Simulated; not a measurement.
# Ni2Te2, PBE with spin-orbit coupling: a self-consistent calculation at fixed positions

Program: an electronic-structure code (development build), plane waves with its own PAW datasets. The cell is a known structure type with other elements put in, at an estimated volume. It was generated, and needn't be a real material.

## Input

Lengths are in Å, energies in eV and positions fractional. Keys for the starting density, mixing and convergence are left out.

```yaml
crystal:
  lattice:
    - [4.008408, 0.0, 0.0]
    - [-2.004204, 3.471387, 0.0]
    - [0.0, 0.0, 6.572141]
  atoms:
    - { symbol: Ni, position: [0.33333, 0.66667, 0.0], spin: 2, spin_axis: [0.0, 0.0, 1.0] }
    - { symbol: Ni, position: [0.66666, 0.33333, 0.5], spin: 2, spin_axis: [0.0, 0.0, 1.0] }
    - { symbol: Te, position: [0.33333, 0.66667, 0.385] }
    - { symbol: Te, position: [0.66666, 0.33333, 0.885] }
kpoints:
  mp_grid: { grid: [5, 5, 3], shift: [0.0, 0.0, 0.5] }
magnetization:
  noncollinear: true
  spin_orbit: true
scf:
  occupations: { method: fermi_dirac, width: 0.0228 }
hamiltonian:
  pseudopotentials: { kind: paw_fr }
  xc: pbe
basis:
  ecutwfc: 420
```

## Result

- Free energy: -25645.4228 eV per cell, -6411.3557 eV per atom (its zero depends on the PAW datasets)
- Energy extrapolated to zero smearing: -25645.4187 eV per cell
- Valence electrons: 68
- k-points at the start of the run: 10
- Spin: spinor wavefunctions
- Total spin moment of the cell: about (0.0, 0.0, 0.7) μB

Electrons near each atom are the smooth valence density's integral over a sphere (radii in Å: Ni 1.38, Te 1.40). The spheres may overlap, only waves up to 11 Å⁻¹ are summed, and the values aren't ionic charges. The spin moments are the program's own, under a smooth weight round each atom that overlaps its neighbours', so an atom can show some of a neighbour's spin and they needn't add up to the total.

| Atom | Electrons | Spin moment (x, y, z), μB |
|---|---|---|
| Ni 1 | 17.77 | 0.00, 0.00, 0.20 |
| Ni 2 | 17.77 | 0.00, 0.00, 0.20 |
| Te 3 | 14.27 | 0.00, 0.00, 0.05 |
| Te 4 | 14.27 | 0.00, 0.00, 0.05 |

Long-wave Fourier components of the smooth valence density, as the integral over the cell of the density times exp(-iG·r), in electrons:

| h k l | d, Å | Re | Im |
|---|---|---|---|
| 0 1 0 | 3.471 | -25.0 | 0.00 |
| 1 0 0 | 3.471 | -25.0 | 0.00 |
| 1 -1 0 | 3.471 | -25.0 | 0.00 |
| 0 0 2 | 3.286 | 30.9 | 20.0 |
| 0 1 1 | 3.070 | 10.9 | 11.4 |
| 0 1 -1 | 3.070 | -10.9 | 11.4 |
| 1 0 1 | 3.070 | -10.9 | -11.4 |
| 1 0 -1 | 3.070 | 10.9 | -11.4 |
| 1 -1 1 | 3.070 | 10.9 | 11.4 |
| 1 -1 -1 | 3.070 | -10.9 | 11.4 |
| 0 1 2 | 2.386 | -12.9 | -7.42 |
| 0 1 -2 | 2.386 | -12.9 | 7.42 |
| 1 0 2 | 2.386 | -12.9 | -7.42 |
| 1 0 -2 | 2.386 | -12.9 | 7.42 |

This state isn't known to be the ground state.
